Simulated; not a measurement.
# Si2Os2Ru, PBE +U with spin-orbit coupling: a self-consistent calculation at fixed positions

Program: an electronic-structure code (development build), plane waves with its own PAW datasets. The cell is a known structure type with other elements put in, at an estimated volume. It was generated, and needn't be a real material.

## Input

Lengths are in Å, energies in eV and positions fractional. Keys for the starting density, mixing and convergence are left out.

```yaml
crystal:
  lattice:
    - [0.0, 3.930092, 0.0]
    - [3.930092, 0.0, 0.0]
    - [1.965046, 1.965046, -4.662306]
  atoms:
    - { symbol: Si, position: [0.375, 0.375, 0.25] }
    - { symbol: Si, position: [0.625, 0.625, 0.75] }
    - { symbol: Os, position: [0.75, 0.25, 0.5], spin: 2, spin_axis: [0.1104, 0.93036, 0.34963] }
    - { symbol: Os, position: [0.25, 0.75, 0.5], spin: 2, spin_axis: [0.1104, 0.93036, 0.34963] }
    - { symbol: Ru, position: [0.0, 0.0, 0.0], spin: 2, spin_axis: [0.1104, 0.93036, 0.34963] }
kpoints:
  mp_grid: { grid: [5, 5, 4], shift: [0.0, 0.0, 0.0] }
magnetization:
  noncollinear: true
  spin_orbit: true
scf:
  occupations: { method: fermi_dirac, width: 0.0145 }
hamiltonian:
  pseudopotentials: { kind: paw_fr }
  xc: pbe
  hubbard:
    projectors: all-electron-ortho-atomic
    sites:
      - { species: Os, l: d, u_eff: 1.09 }
      - { species: Ru, l: d, u_eff: 2.64 }
basis:
  ecutwfc: 420
```

## Result

- Free energy: -29973.4956 eV per cell, -5994.6991 eV per atom (its zero depends on the PAW datasets)
- Energy extrapolated to zero smearing: -29973.4948 eV per cell
- Valence electrons: 56
- k-points at the start of the run: 51
- Spin: spinor wavefunctions
- Total spin moment of the cell: about (-2.6, -0.8, 0.9) μB

Electrons near each atom are the smooth valence density's integral over a sphere (radii in Å: Si 1.40, Os 1.40, Ru 1.40). The spheres may overlap, only waves up to 11 Å⁻¹ are summed, and the values aren't ionic charges. The spin moments are the program's own, under a smooth weight round each atom that overlaps its neighbours', so an atom can show some of a neighbour's spin and they needn't add up to the total.

| Atom | Electrons | Spin moment (x, y, z), μB |
|---|---|---|
| Si 1 | 4.63 | -0.05, -0.02, 0.02 |
| Si 2 | 4.63 | -0.05, -0.02, 0.02 |
| Os 3 | 15.49 | -0.16, -0.05, 0.06 |
| Os 4 | 15.49 | -0.16, -0.05, 0.06 |
| Ru 5 | 14.70 | -1.82, -0.57, 0.65 |

Eigenvalues of the Hubbard occupation matrices (spin and orbital together):

- Os 3 5d: 0.63 0.65 0.66 0.70 0.71 0.73 0.78 0.80 0.81 0.84
- Os 4 5d: 0.63 0.65 0.66 0.70 0.71 0.73 0.78 0.80 0.81 0.84
- Ru 5 4d: 0.19 0.34 0.49 0.52 0.76 0.93 0.93 0.95 0.97 0.98

Long-wave Fourier components of the smooth valence density, as its integral over the cell times exp(-iG·r), in electrons:

| h k l | d, Å | Re | Im |
|---|---|---|---|
| 0 0 1 | 4.662 | -12.3 | 0.00 |
| 0 1 0 | 3.622 | 8.72 | 0.00 |
| 0 1 1 | 3.622 | 8.72 | 0.00 |
| 1 0 0 | 3.622 | 8.72 | 0.00 |
| 1 0 1 | 3.622 | 8.72 | 0.00 |
| 1 1 1 | 2.779 | -6.14 | 0.00 |
| 1 -1 0 | 2.779 | -6.14 | 0.00 |
| 0 1 2 | 2.438 | 8.55 | 0.00 |
| 0 1 -1 | 2.438 | 8.55 | 0.00 |
| 1 0 2 | 2.438 | 8.55 | 0.00 |
| 1 0 -1 | 2.438 | 8.55 | 0.00 |
| 1 1 0 | 2.387 | 21.2 | 0.00 |
| 1 1 2 | 2.387 | 21.2 | 0.00 |
| 1 -1 1 | 2.387 | 21.2 | 0.00 |

This state isn't known to be the ground state.
